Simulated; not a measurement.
# Br6TiK2, r2SCAN: a self-consistent calculation at fixed positions

Program: an electronic-structure code (development build), plane waves with its own PAW datasets. The cell is a known structure type with other elements put in, at an estimated volume. It was generated, and needn't be a real material.

## Input

Lengths are in Å, energies in eV and positions fractional. Keys for the starting density, mixing and convergence are left out.

```yaml
crystal:
  lattice:
    - [7.027737, 0.0, 0.0]
    - [-3.513868, 6.086204, 0.0]
    - [0.0, 0.0, 5.725484]
  atoms:
    - { symbol: Br, position: [0.156, 0.844, 0.244] }
    - { symbol: Br, position: [0.156, 0.312, 0.244] }
    - { symbol: Br, position: [0.688, 0.844, 0.244] }
    - { symbol: Br, position: [0.844, 0.156, 0.756] }
    - { symbol: Br, position: [0.312, 0.156, 0.756] }
    - { symbol: Br, position: [0.844, 0.688, 0.756] }
    - { symbol: Ti, position: [0.0, 0.0, 0.0] }
    - { symbol: K, position: [0.3333, 0.6667, 0.7] }
    - { symbol: K, position: [0.6667, 0.3333, 0.3] }
kpoints:
  mp_grid: { grid: [3, 3, 3], shift: [0.0, 0.0, 0.5] }
magnetization:
  spin_polarized: false
scf:
  occupations: { method: fermi_dirac }
  lower_state_search: "off"
hamiltonian:
  pseudopotentials: { kind: paw }
  xc: r2scan
basis:
  ecutwfc: 500
```

## Result

- Free energy: -22360.0084 eV per cell, -2484.4454 eV per atom (its zero depends on the PAW datasets)
- Energy extrapolated to zero smearing: -22360.0083 eV per cell
- Valence electrons: 72
- k-points at the start of the run: 10
- Spin: not polarised

Electrons near each atom are the smooth valence density's integral over a sphere (radii in Å: Br 1.40, Ti 1.40, K 1.40). The spheres may overlap, only waves up to 11 Å⁻¹ are summed, and the values aren't ionic charges.

| Atom | Electrons |
|---|---|
| Br 1 | 6.23 |
| Br 2 | 6.23 |
| Br 3 | 6.23 |
| Br 4 | 6.23 |
| Br 5 | 6.23 |
| Br 6 | 6.23 |
| Ti 7 | 11.44 |
| K 8 | 7.80 |
| K 9 | 7.80 |

Long-wave Fourier components of the smooth valence density, as the integral over the cell of the density times exp(-iG·r), in electrons:

| h k l | d, Å | Re | Im |
|---|---|---|---|
| 1 0 0 | 6.086 | 11.2 | 0.00 |
| 0 1 0 | 6.086 | 11.2 | 0.00 |
| 1 -1 0 | 6.086 | 11.2 | 0.00 |
| 0 0 1 | 5.726 | 6.84 | 0.00 |
| 0 1 1 | 4.170 | 7.14 | 0.00 |
| 0 1 -1 | 4.170 | 14.8 | 0.00 |
| 1 0 1 | 4.170 | 14.8 | 0.00 |
| 1 0 -1 | 4.170 | 7.14 | 0.00 |
| 1 -1 1 | 4.170 | 7.15 | 0.00 |
| 1 -1 -1 | 4.170 | 14.8 | 0.00 |
| 1 1 0 | 3.514 | 12.2 | 0.00 |
| 1 -2 0 | 3.514 | 12.2 | 0.00 |
| 2 -1 0 | 3.514 | 12.2 | 0.00 |
| 2 0 0 | 3.043 | -6.56 | 0.00 |

This state isn't known to be the ground state.
